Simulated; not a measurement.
# Ti2Mn2, r2SCAN: a self-consistent calculation at fixed positions

Program: an electronic-structure code (development build), plane waves with its own PAW datasets. The cell is a known structure type with other elements put in, then strained and with its atoms displaced. It was generated, and needn't be a real material.

## Input

Lengths are in Å, energies in eV and positions fractional. Keys for the starting density, mixing and convergence are left out.

```yaml
crystal:
  lattice:
    - [4.352563, 0.022257, 0.087672]
    - [0.026918, 5.494997, 0.08955]
    - [0.118523, 0.077976, 4.840623]
  atoms:
    - { symbol: Ti, position: [0.99269, 0.17506, 0.236105] }
    - { symbol: Ti, position: [0.018781, 0.845264, 0.753308] }
    - { symbol: Mn, position: [0.515804, 0.689646, 0.293716] }
    - { symbol: Mn, position: [0.525913, 0.309345, 0.732302] }
kpoints:
  mp_grid: { grid: [4, 4, 4], shift: [0.0, 0.0, 0.5] }
magnetization:
  spin_polarized: false
scf:
  occupations: { method: gaussian, width: 0.0681 }
  lower_state_search: "off"
hamiltonian:
  pseudopotentials: { kind: paw }
  xc: r2scan
basis:
  ecutwfc: 500
```

## Result

- Free energy: -12805.0732 eV per cell, -3201.2683 eV per atom (its zero depends on the PAW datasets)
- Energy extrapolated to zero smearing: -12805.0655 eV per cell
- Valence electrons: 54
- k-points at the start of the run: 32
- Spin: not polarised

Electrons near each atom are the smooth valence density's integral over a sphere (radii in Å: Ti 1.40, Mn 1.40). The spheres may overlap, only waves up to 11 Å⁻¹ are summed, and the values aren't ionic charges.

| Atom | Electrons |
|---|---|
| Ti 1 | 10.27 |
| Ti 2 | 10.28 |
| Mn 3 | 13.76 |
| Mn 4 | 13.76 |

Long-wave Fourier components of the smooth valence density, as its integral over the cell times exp(-iG·r), in electrons:

| h k l | d, Å | Re | Im |
|---|---|---|---|
| 0 1 0 | 5.493 | 0.51 | -0.70 |
| 0 0 1 | 4.835 | -3.91 | 0.45 |
| 1 0 0 | 4.349 | -6.44 | 2.61 |
| 0 1 1 | 3.688 | 9.04 | -1.39 |
| 0 1 -1 | 3.573 | -4.85 | -3.05 |
| 1 1 0 | 3.425 | 17.9 | -2.05 |
| 1 -1 0 | 3.395 | 14.3 | -0.81 |
| 1 0 1 | 3.307 | 5.54 | -0.75 |
| 1 0 -1 | 3.164 | 4.36 | -0.21 |
| 1 1 1 | 2.870 | -29.8 | 4.79 |
| 1 -1 1 | 2.798 | 28.8 | -2.86 |
| 1 -1 -1 | 2.759 | -30.8 | 1.08 |
| 0 2 0 | 2.746 | -20.4 | 0.69 |
| 1 1 -1 | 2.725 | 26.8 | -2.21 |

This state isn't known to be the ground state.
